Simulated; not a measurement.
# F6FeSn, a composed functional: a self-consistent calculation at fixed positions

Program: an electronic-structure code (development build), plane waves with its own PAW datasets. The cell matches entry 1537432 of the Crystallography Open Database, at 1.026 times its volume per atom.

## Input

Lengths are in Å, energies in eV and positions fractional. Keys for the starting density, mixing and convergence are left out.

```yaml
crystal:
  lattice:
    - [5.314949, 0.0, 0.0]
    - [-2.657475, 4.602887, 0.0]
    - [-2.657475, 1.534296, 4.727652]
  atoms:
    - { symbol: F, position: [0.421, 0.981, 0.249] }
    - { symbol: F, position: [0.019, 0.191, 0.249] }
    - { symbol: F, position: [0.809, 0.579, 0.249] }
    - { symbol: F, position: [0.579, 0.019, 0.751] }
    - { symbol: F, position: [0.981, 0.809, 0.751] }
    - { symbol: F, position: [0.191, 0.421, 0.751] }
    - { symbol: Fe, position: [0.5, 0.5, 0.5] }
    - { symbol: Sn, position: [0.0, 0.0, 0.0] }
kpoints:
  mp_grid: { grid: [4, 4, 4], shift: [0.0, 0.0, 0.5] }
magnetization:
  spin_polarized: false
scf:
  occupations: { method: fermi_dirac, width: 0.0146 }
  lower_state_search: "off"
hamiltonian:
  pseudopotentials: { kind: paw }
  xc: { exchange: r2scan, correlation: pbe }
basis:
  ecutwfc: 500
```

## Result

- Free energy: -15380.5869 eV per cell, -1922.5734 eV per atom (its zero depends on the PAW datasets)
- Energy extrapolated to zero smearing: -15380.5869 eV per cell
- Valence electrons: 72
- k-points at the start of the run: 12
- Spin: not polarised

Electrons near each atom are the smooth valence density's integral over a sphere (radii in Å: F 0.96, Fe 1.40, Sn 1.40). The spheres may overlap, only waves up to 11 Å⁻¹ are summed, and the values aren't ionic charges.

| Atom | Electrons |
|---|---|
| F 1 | 6.72 |
| F 2 | 6.72 |
| F 3 | 6.72 |
| F 4 | 6.72 |
| F 5 | 6.72 |
| F 6 | 6.72 |
| Fe 7 | 14.43 |
| Sn 8 | 12.48 |

Long-wave Fourier components of the smooth valence density, as its integral over the cell times exp(-iG·r), in electrons:

| h k l | d, Å | Re | Im |
|---|---|---|---|
| 0 0 1 | 4.728 | -2.63 | 0.00 |
| 0 1 0 | 4.378 | 3.09 | 0.00 |
| 1 0 0 | 4.378 | 3.09 | 0.00 |
| 1 -1 -1 | 4.378 | 3.09 | 0.00 |
| 1 -1 0 | 3.861 | 17.8 | 0.00 |
| 0 1 1 | 3.861 | 17.8 | 0.00 |
| 1 0 -1 | 3.861 | 17.8 | 0.00 |
| 0 1 -1 | 2.809 | 22.0 | 0.00 |
| 1 0 1 | 2.809 | 22.0 | 0.00 |
| 1 -1 -2 | 2.809 | 22.0 | 0.00 |
| 1 1 0 | 2.658 | 4.17 | 0.00 |
| 1 -2 -1 | 2.658 | 4.17 | 0.00 |
| 2 -1 -1 | 2.658 | 4.17 | 0.00 |
| 0 1 2 | 2.415 | -7.91 | 0.00 |

This state isn't known to be the ground state.
